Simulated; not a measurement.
# SrFeO2, r2SCAN +U: a self-consistent calculation at fixed positions

Program: an electronic-structure code (development build), plane waves with its own PAW datasets. The cell is strained, with displaced atoms. It was generated, and needn't be a real material.

## Input

Lengths are in Å, energies in eV and positions fractional. Keys for the starting density, mixing and convergence are left out.

```yaml
crystal:
  lattice:
    - [3.938383, 0.051896, 0.078042]
    - [0.051896, 3.898079, 0.108902]
    - [0.067947, 0.094815, 3.487734]
  atoms:
    - { symbol: Sr, position: [0.543696, 0.481266, 0.543043] }
    - { symbol: Fe, position: [0.97803, 0.980748, 0.016709] }
    - { symbol: O, position: [0.4655, 0.016812, 0.057717] }
    - { symbol: O, position: [0.008358, 0.481302, 0.001346] }
kpoints:
  mp_grid: { grid: [5, 5, 5], shift: [0.0, 0.5, 0.5] }
magnetization:
  spin_polarized: true
scf:
  occupations: { method: cold, width: 0.0451 }
hamiltonian:
  pseudopotentials: { kind: paw }
  xc: r2scan
  hubbard:
    projectors: all-electron-ortho-atomic
    sites: [{ species: Fe, l: d, u: 2.38, j: 0.48 }]
basis:
  ecutwfc: 500
```

## Result

- Free energy: -9180.7962 eV per cell, -2295.1991 eV per atom (its zero depends on the PAW datasets)
- Energy extrapolated to zero smearing: -9180.7962 eV per cell
- Valence electrons: 38
- k-points at the start of the run: 63
- Spin: collinear
- Total spin moment of the cell: about 3.9 μB

Electrons near each atom are the smooth valence density's integral over a sphere (radii in Å: Sr 1.40, Fe 1.40, O 0.95). The spheres may overlap, only waves up to 11 Å⁻¹ are summed, and the values aren't ionic charges. The spin moments are the program's own, from other spheres that don't overlap.

| Atom | Electrons | Spin moment, μB |
|---|---|---|
| Sr 1 | 8.16 | -0.01 |
| Fe 2 | 15.88 | 3.30 |
| O 3 | 5.75 | 0.14 |
| O 4 | 5.77 | 0.14 |

Eigenvalues of the Hubbard occupation matrices (spin up; spin down):

- Fe 2 3d: 0.94 0.97 1.00 1.00 1.00; 0.06 0.06 0.11 0.22 0.86

Long-wave Fourier components of the smooth valence density, as the integral over the cell of the density times exp(-iG·r), in electrons:

| h k l | d, Å | Re | Im |
|---|---|---|---|
| 1 0 0 | 3.935 | 6.87 | 2.03 |
| 0 1 0 | 3.893 | 6.61 | -0.33 |
| 0 0 1 | 3.482 | 16.4 | -1.61 |
| 1 1 0 | 2.803 | 6.08 | 1.36 |
| 1 -1 0 | 2.734 | 6.31 | -2.04 |
| 0 1 1 | 2.668 | 14.0 | -2.79 |
| 1 0 1 | 2.659 | 13.9 | -1.33 |
| 1 0 -1 | 2.560 | 14.3 | 0.05 |
| 0 1 -1 | 2.528 | 13.1 | 4.18 |
| 1 1 1 | 2.257 | -0.54 | 3.39 |
| 1 -1 -1 | 2.162 | 0.23 | -0.15 |
| 1 -1 1 | 2.138 | 0.14 | 1.61 |
| 1 1 -1 | 2.116 | -0.58 | 1.12 |
| 2 0 0 | 1.968 | 15.6 | 2.10 |

This state isn't known to be the ground state.
